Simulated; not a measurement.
# BiN2Th2, PBE: a self-consistent calculation at fixed positions

Program: an electronic-structure code (development build), plane waves with its own PAW datasets. The cell matches entry 2106253 of the Crystallography Open Database, at 0.990 times its volume per atom.

## Input

Lengths are in Å, energies in eV and positions fractional. Keys for the starting density, mixing and convergence are left out.

```yaml
crystal:
  lattice:
    - [0.0, 4.060818, 0.0]
    - [4.060818, 0.0, 0.0]
    - [2.030409, 2.030409, -6.7863]
  atoms:
    - { symbol: Bi, position: [0.0, 0.0, 0.0] }
    - { symbol: "N", position: [0.25, 0.75, 0.5] }
    - { symbol: "N", position: [0.75, 0.25, 0.5] }
    - { symbol: Th, position: [0.344, 0.344, 0.312] }
    - { symbol: Th, position: [0.656, 0.656, 0.688] }
kpoints:
  mp_grid: { grid: [5, 5, 3], shift: [0.0, 0.0, 0.0] }
magnetization:
  spin_polarized: false
scf:
  occupations: { method: fermi_dirac }
  lower_state_search: "off"
hamiltonian:
  pseudopotentials: { kind: paw }
  xc: pbe
basis:
  ecutwfc: 420
```

## Result

- Free energy: -39638.9573 eV per cell, -7927.7915 eV per atom (its zero depends on the PAW datasets)
- Energy extrapolated to zero smearing: -39638.9257 eV per cell
- Valence electrons: 49
- k-points at the start of the run: 24
- Spin: not polarised

Electrons near each atom are the smooth valence density's integral over a sphere (radii in Å: Bi 1.40, N 1.02, Th 1.40). The spheres may overlap, only waves up to 11 Å⁻¹ are summed, and the values aren't ionic charges.

| Atom | Electrons |
|---|---|
| Bi 1 | 12.94 |
| N 2 | 4.90 |
| N 3 | 4.90 |
| Th 4 | 8.64 |
| Th 5 | 8.64 |

Long-wave Fourier components of the smooth valence density, as its integral over the cell times exp(-iG·r), in electrons:

| h k l | d, Å | Re | Im |
|---|---|---|---|
| 0 0 1 | 6.786 | -3.65 | 0.00 |
| 0 1 0 | 3.890 | 3.55 | 0.00 |
| 0 1 1 | 3.890 | 3.55 | 0.00 |
| 1 0 0 | 3.890 | 3.55 | 0.00 |
| 1 0 1 | 3.890 | 3.55 | 0.00 |
| 0 0 2 | 3.393 | 9.83 | 0.00 |
| 0 1 2 | 3.022 | 15.7 | 0.00 |
| 0 1 -1 | 3.022 | 15.7 | 0.00 |
| 1 0 2 | 3.022 | 15.7 | 0.00 |
| 1 0 -1 | 3.022 | 15.7 | 0.00 |
| 1 1 1 | 2.871 | 7.76 | 0.00 |
| 1 -1 0 | 2.871 | 7.76 | 0.00 |
| 1 1 0 | 2.644 | 10.8 | 0.00 |
| 1 1 2 | 2.644 | 10.8 | 0.00 |

This state isn't known to be the ground state.
